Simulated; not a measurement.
# Sc8Nd4, a composed functional: a self-consistent calculation at fixed positions

Program: an electronic-structure code (development build), plane waves with its own PAW datasets. The cell is a known structure type with other elements put in, then strained and with its atoms displaced. It was generated, and needn't be a real material.

## Input

Lengths are in Å, energies in eV and positions fractional. Keys for the starting density, mixing and convergence are left out.

```yaml
crystal:
  lattice:
    - [7.103428, -0.007542, -0.044458]
    - [-0.005538, 5.287804, 0.078034]
    - [-0.061027, 0.145873, 9.313291]
  atoms:
    - { symbol: Sc, position: [0.171258, 0.253107, 0.553572] }
    - { symbol: Sc, position: [0.348614, 0.742708, 0.060923] }
    - { symbol: Sc, position: [0.649161, 0.243136, 0.924302] }
    - { symbol: Sc, position: [0.854293, 0.756197, 0.411784] }
    - { symbol: Sc, position: [0.040387, 0.255559, 0.191637] }
    - { symbol: Sc, position: [0.487693, 0.736219, 0.701781] }
    - { symbol: Sc, position: [0.524275, 0.241533, 0.305086] }
    - { symbol: Sc, position: [0.962355, 0.765717, 0.799043] }
    - { symbol: Nd, position: [0.717834, 0.24757, 0.600278] }
    - { symbol: Nd, position: [0.772999, 0.766289, 0.103198] }
    - { symbol: Nd, position: [0.210464, 0.234873, 0.891307] }
    - { symbol: Nd, position: [0.253308, 0.746523, 0.385733] }
kpoints:
  mp_grid: { grid: [3, 4, 2], shift: [0.5, 0.0, 0.5] }
magnetization:
  spin_polarized: false
scf:
  occupations: { method: gaussian, width: 0.0412 }
  lower_state_search: "off"
hamiltonian:
  pseudopotentials: { kind: paw }
  xc:
    exchange: { pbe: { weight: 1.0, kappa: 0.997, mu: 0.1074 } }
    correlation: pbesol
basis:
  ecutwfc: 420
```

## Result

- Free energy: -45716.3035 eV per cell, -3809.6920 eV per atom (its zero depends on the PAW datasets)
- Energy extrapolated to zero smearing: -45716.2538 eV per cell
- Valence electrons: 144
- k-points at the start of the run: 12
- Spin: not polarised

Electrons near each atom are the smooth valence density's integral over a sphere (radii in Å: Sc 1.40, Nd 1.40). The spheres may overlap, only waves up to 11 Å⁻¹ are summed, and the values aren't ionic charges.

| Atom | Electrons |
|---|---|
| Sc 1 | 9.44 |
| Sc 2 | 9.45 |
| Sc 3 | 9.45 |
| Sc 4 | 9.51 |
| Sc 5 | 9.37 |
| Sc 6 | 9.34 |
| Sc 7 | 9.35 |
| Sc 8 | 9.35 |
| Nd 9 | 11.61 |
| Nd 10 | 11.64 |
| Nd 11 | 11.62 |
| Nd 12 | 11.66 |

Long-wave Fourier components of the smooth valence density, as its integral over the cell times exp(-iG·r), in electrons:

| h k l | d, Å | Re | Im |
|---|---|---|---|
| 0 0 1 | 9.310 | 0.62 | -1.36 |
| 1 0 0 | 7.103 | 0.72 | -0.36 |
| 1 0 -1 | 5.682 | 0.54 | 3.07 |
| 1 0 1 | 5.613 | -3.83 | -1.77 |
| 0 1 0 | 5.286 | 2.48 | -0.06 |
| 0 1 1 | 4.658 | 8.54 | 1.97 |
| 0 0 2 | 4.655 | 3.72 | 3.73 |
| 0 1 -1 | 4.538 | -5.05 | 1.45 |
| 1 -1 0 | 4.244 | 3.45 | -0.12 |
| 1 1 0 | 4.237 | -1.00 | 3.67 |
| 1 0 -2 | 3.916 | -10.8 | -4.46 |
| 1 -1 -1 | 3.909 | 5.99 | 1.86 |
| 1 1 1 | 3.881 | -2.86 | -1.28 |
| 1 0 2 | 3.871 | 10.3 | 0.59 |

This state isn't known to be the ground state.
